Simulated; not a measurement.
# Re4Co4Si4, PBE: a self-consistent calculation at fixed positions

Program: an electronic-structure code (development build), plane waves with its own PAW datasets. The cell is a known structure type with other elements put in, at an estimated volume. It was generated, and needn't be a real material.

## Input

Lengths are in Å, energies in eV and positions fractional. Keys for the starting density, mixing and convergence are left out.

```yaml
crystal:
  lattice:
    - [6.148, 0.0, 0.0]
    - [0.0, 3.506145, 0.0]
    - [0.0, 0.0, 7.134206]
  atoms:
    - { symbol: Re, position: [0.021, 0.25, 0.18] }
    - { symbol: Re, position: [0.479, 0.75, 0.68] }
    - { symbol: Re, position: [0.521, 0.25, 0.32] }
    - { symbol: Re, position: [0.979, 0.75, 0.82] }
    - { symbol: Co, position: [0.142, 0.25, 0.561] }
    - { symbol: Co, position: [0.358, 0.75, 0.061] }
    - { symbol: Co, position: [0.642, 0.25, 0.939] }
    - { symbol: Co, position: [0.858, 0.75, 0.439] }
    - { symbol: Si, position: [0.765, 0.25, 0.623] }
    - { symbol: Si, position: [0.735, 0.75, 0.123] }
    - { symbol: Si, position: [0.265, 0.25, 0.877] }
    - { symbol: Si, position: [0.235, 0.75, 0.377] }
kpoints:
  mp_grid: { grid: [3, 5, 3], shift: [0.0, 0.5, 0.5] }
magnetization:
  spin_polarized: false
scf:
  occupations: { method: fermi_dirac, width: 0.0122 }
  lower_state_search: "off"
hamiltonian:
  pseudopotentials: { kind: paw }
  xc: pbe
basis:
  ecutwfc: 420
```

## Result

- Free energy: -66522.6954 eV per cell, -5543.5579 eV per atom (its zero depends on the PAW datasets)
- Energy extrapolated to zero smearing: -66522.6928 eV per cell
- Valence electrons: 144
- k-points at the start of the run: 12
- Spin: not polarised

Electrons near each atom are the smooth valence density's integral over a sphere (radii in Å: Re 1.40, Co 1.39, Si 1.40). The spheres may overlap, only waves up to 11 Å⁻¹ are summed, and the values aren't ionic charges.

| Atom | Electrons |
|---|---|
| Re 1 | 13.59 |
| Re 2 | 13.59 |
| Re 3 | 13.59 |
| Re 4 | 13.59 |
| Co 5 | 17.30 |
| Co 6 | 17.30 |
| Co 7 | 17.30 |
| Co 8 | 17.30 |
| Si 9 | 4.22 |
| Si 10 | 4.22 |
| Si 11 | 4.22 |
| Si 12 | 4.22 |

Long-wave Fourier components of the smooth valence density, as its integral over the cell times exp(-iG·r), in electrons:

| h k l | d, Å | Re | Im |
|---|---|---|---|
| 1 0 1 | 4.657 | -15.9 | 0.00 |
| 1 0 -1 | 4.657 | -15.9 | 0.00 |
| 0 0 2 | 3.567 | 15.0 | 0.00 |
| 0 1 1 | 3.147 | -8.36 | 0.00 |
| 0 1 -1 | 3.147 | 8.36 | 0.00 |
| 1 0 2 | 3.085 | -26.4 | 0.00 |
| 1 0 -2 | 3.085 | 26.4 | 0.00 |
| 2 0 0 | 3.074 | 17.1 | 0.00 |
| 2 0 1 | 2.823 | 10.3 | 0.00 |
| 2 0 -1 | 2.823 | -10.3 | 0.00 |
| 1 1 1 | 2.801 | 30.9 | 0.00 |
| 1 1 -1 | 2.801 | 30.9 | 0.00 |
| 1 -1 1 | 2.801 | -30.9 | 0.00 |
| 1 -1 -1 | 2.801 | -30.9 | 0.00 |

This state isn't known to be the ground state.
